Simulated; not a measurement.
# Nd2Cr4, PBE: a self-consistent calculation at fixed positions

Program: an electronic-structure code (development build), plane waves with its own PAW datasets. The cell is a known structure type with other elements put in, then strained and with its atoms displaced. It was generated, and needn't be a real material.

## Input

Lengths are in Å, energies in eV and positions fractional. Keys for the starting density, mixing and convergence are left out.

```yaml
crystal:
  lattice:
    - [0.067739, 3.842481, 3.852991]
    - [3.991895, 0.015639, 3.905092]
    - [3.948513, 3.8512, 0.059021]
  atoms:
    - { symbol: Nd, position: [0.99993, 0.985068, 0.965805] }
    - { symbol: Nd, position: [0.275859, 0.241653, 0.241569] }
    - { symbol: Cr, position: [0.658653, 0.615024, 0.621775] }
    - { symbol: Cr, position: [0.108855, 0.614035, 0.656734] }
    - { symbol: Cr, position: [0.607134, 0.632726, 0.148143] }
    - { symbol: Cr, position: [0.661002, 0.092447, 0.636362] }
kpoints:
  mp_grid: { grid: [4, 4, 4], shift: [0.0, 0.0, 0.5] }
magnetization:
  spin_polarized: false
scf:
  occupations: { method: fermi_dirac }
  lower_state_search: "off"
hamiltonian:
  pseudopotentials: { kind: paw }
  xc: pbe
basis:
  ecutwfc: 420
```

## Result

- Free energy: -28166.7778 eV per cell, -4694.4630 eV per atom (its zero depends on the PAW datasets)
- Energy extrapolated to zero smearing: -28166.2382 eV per cell
- Valence electrons: 84
- k-points at the start of the run: 32
- Spin: not polarised

Electrons near each atom are the smooth valence density's integral over a sphere (radii in Å: Nd 1.40, Cr 1.40). The spheres may overlap, only waves up to 11 Å⁻¹ are summed, and the values aren't ionic charges.

| Atom | Electrons |
|---|---|
| Nd 1 | 11.68 |
| Nd 2 | 11.64 |
| Cr 3 | 13.25 |
| Cr 4 | 13.29 |
| Cr 5 | 13.23 |
| Cr 6 | 13.27 |

Long-wave Fourier components of the smooth valence density, as its integral over the cell times exp(-iG·r), in electrons:

| h k l | d, Å | Re | Im |
|---|---|---|---|
| 1 1 1 | 4.527 | -7.19 | -3.08 |
| 0 1 0 | 4.503 | -5.32 | 8.71 |
| 0 0 1 | 4.438 | -5.43 | 9.50 |
| 1 0 0 | 4.425 | -4.37 | 9.88 |
| 0 1 1 | 3.935 | -0.22 | 1.57 |
| 1 1 0 | 3.848 | -2.51 | 1.73 |
| 1 0 1 | 3.839 | -3.99 | 3.39 |
| 1 2 1 | 2.791 | 11.3 | 1.06 |
| 1 1 2 | 2.756 | 10.7 | 2.39 |
| 1 -1 0 | 2.739 | 11.7 | 0.63 |
| 2 1 1 | 2.720 | 11.0 | 0.26 |
| 0 1 -1 | 2.716 | 11.4 | -1.27 |
| 1 0 -1 | 2.713 | 11.4 | -10.6 |
| 1 2 2 | 2.386 | 14.1 | -13.5 |

This state isn't known to be the ground state.
